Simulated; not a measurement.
# TbO4, PBE: a self-consistent calculation at fixed positions

Program: an electronic-structure code (development build), plane waves with its own PAW datasets. The system is an isolated atom, molecule or cluster in a periodic box.

## Input

Lengths are in Å, energies in eV and positions fractional. Keys for the starting density, mixing and convergence are left out.

```yaml
crystal:
  lattice:
    - [13.635892, 0.0, 0.0]
    - [0.0, 14.420028, 0.0]
    - [0.0, 0.0, 12.86405]
  atoms:
    - { symbol: Tb, position: [0.504061512, 0.501484704, 0.501856432], spin: 6 }
    - { symbol: O, position: [0.383282805, 0.457776224, 0.593720264] }
    - { symbol: O, position: [0.551430234, 0.362440534, 0.480502793] }
    - { symbol: O, position: [0.616717195, 0.54876779, 0.406279736] }
    - { symbol: O, position: [0.450630421, 0.637559466, 0.510811162] }
kpoints:
  mp_grid: { grid: [1, 1, 1], shift: [0.0, 0.0, 0.0] }
magnetization:
  spin_polarized: true
scf:
  occupations: { method: fermi_dirac }
hamiltonian:
  pseudopotentials: { kind: paw }
  xc: pbe
basis:
  ecutwfc: 420
```

## Result

- Free energy: -12203.5787 eV per cell, -2440.7157 eV per atom (its zero depends on the PAW datasets)
- Energy extrapolated to zero smearing: -12203.4575 eV per cell
- Valence electrons: 43
- k-points at the start of the run: 1
- Spin: collinear
- Total spin moment of the cell: about 2.6 μB

Electrons near each atom are the smooth valence density's integral over a sphere (radii in Å: Tb 1.40, O 0.95). The spheres may overlap, only waves up to 11 Å⁻¹ are summed, and the values aren't ionic charges. The spin moments are the program's own, from other spheres that don't overlap.

| Atom | Electrons | Spin moment, μB |
|---|---|---|
| Tb 1 | 17.05 | 5.88 |
| O 2 | 5.30 | -0.79 |
| O 3 | 5.30 | -0.81 |
| O 4 | 5.32 | -0.71 |
| O 5 | 5.31 | -0.77 |

Long-wave Fourier components of the smooth valence density, as its integral over the cell times exp(-iG·r), in electrons:

| h k l | d, Å | Re | Im |
|---|---|---|---|
| 0 1 0 | 14.420 | -37.3 | 0.41 |
| 1 0 0 | 13.636 | -38.3 | 0.52 |
| 0 0 1 | 12.864 | -39.8 | -0.14 |
| 1 1 0 | 9.908 | 33.7 | -0.79 |
| 1 -1 0 | 9.908 | 32.5 | -0.08 |
| 0 1 1 | 9.599 | 35.5 | -0.39 |
| 0 1 -1 | 9.599 | 33.4 | -0.38 |
| 1 0 1 | 9.357 | 40.7 | -0.38 |
| 1 0 -1 | 9.357 | 30.9 | -0.62 |
| 1 1 1 | 7.849 | -36.9 | 0.79 |
| 1 1 -1 | 7.849 | -26.7 | 0.75 |
| 1 -1 1 | 7.849 | -33.9 | 0.09 |
| 1 -1 -1 | 7.849 | -26.0 | 0.08 |
| 0 2 0 | 7.210 | 24.3 | -0.71 |

This state isn't known to be the ground state.
